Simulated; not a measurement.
# SnCs2Cl6, r2SCAN: a self-consistent calculation at fixed positions

Program: an electronic-structure code (development build), plane waves with its own PAW datasets. The cell is a known structure type with other elements put in, at an estimated volume. It was generated, and needn't be a real material.

## Input

Lengths are in Å, energies in eV and positions fractional. Keys for the starting density, mixing and convergence are left out.

```yaml
crystal:
  lattice:
    - [0.0, 5.279205, 5.279205]
    - [5.279205, 0.0, 5.279205]
    - [5.279205, 5.279205, 0.0]
  atoms:
    - { symbol: Sn, position: [0.0, 0.0, 0.0] }
    - { symbol: Cs, position: [0.25, 0.25, 0.25] }
    - { symbol: Cs, position: [0.75, 0.75, 0.75] }
    - { symbol: Cl, position: [0.76, 0.24, 0.24] }
    - { symbol: Cl, position: [0.24, 0.76, 0.24] }
    - { symbol: Cl, position: [0.24, 0.76, 0.76] }
    - { symbol: Cl, position: [0.76, 0.24, 0.76] }
    - { symbol: Cl, position: [0.24, 0.24, 0.76] }
    - { symbol: Cl, position: [0.76, 0.76, 0.24] }
kpoints:
  mp_grid: { grid: [3, 3, 3], shift: [0.0, 0.0, 0.0] }
magnetization:
  spin_polarized: false
scf:
  occupations: { method: fermi_dirac }
  lower_state_search: "off"
hamiltonian:
  pseudopotentials: { kind: paw }
  xc: r2scan
basis:
  ecutwfc: 500
```

## Result

- Free energy: -23927.6029 eV per cell, -2658.6225 eV per atom (its zero depends on the PAW datasets)
- Energy extrapolated to zero smearing: -23927.6029 eV per cell
- Valence electrons: 74
- k-points at the start of the run: 4
- Spin: not polarised

Electrons near each atom are the smooth valence density's integral over a sphere (radii in Å: Sn 1.40, Cs 1.40, Cl 1.28). The spheres may overlap, only waves up to 11 Å⁻¹ are summed, and the values aren't ionic charges.

| Atom | Electrons |
|---|---|
| Sn 1 | 12.01 |
| Cs 2 | 6.67 |
| Cs 3 | 6.67 |
| Cl 4 | 6.19 |
| Cl 5 | 6.19 |
| Cl 6 | 6.19 |
| Cl 7 | 6.19 |
| Cl 8 | 6.19 |
| Cl 9 | 6.19 |

Long-wave Fourier components of the smooth valence density, as its integral over the cell times exp(-iG·r), in electrons:

| h k l | d, Å | Re | Im |
|---|---|---|---|
| 0 0 1 | 6.096 | 14.0 | 0.00 |
| 0 1 0 | 6.096 | 14.0 | 0.00 |
| 1 0 0 | 6.096 | 14.0 | 0.00 |
| 1 1 1 | 6.096 | 14.0 | 0.00 |
| 0 1 1 | 5.279 | 10.5 | 0.00 |
| 1 0 1 | 5.279 | 10.5 | 0.00 |
| 1 1 0 | 5.279 | 10.5 | 0.00 |
| 0 1 -1 | 3.733 | 8.90 | 0.00 |
| 1 0 -1 | 3.733 | 8.90 | 0.00 |
| 1 1 2 | 3.733 | 8.90 | 0.00 |
| 1 2 1 | 3.733 | 8.90 | 0.00 |
| 1 -1 0 | 3.733 | 8.90 | 0.00 |
| 2 1 1 | 3.733 | 8.90 | 0.00 |
| 0 1 2 | 3.183 | 7.89 | 0.00 |

This state isn't known to be the ground state.
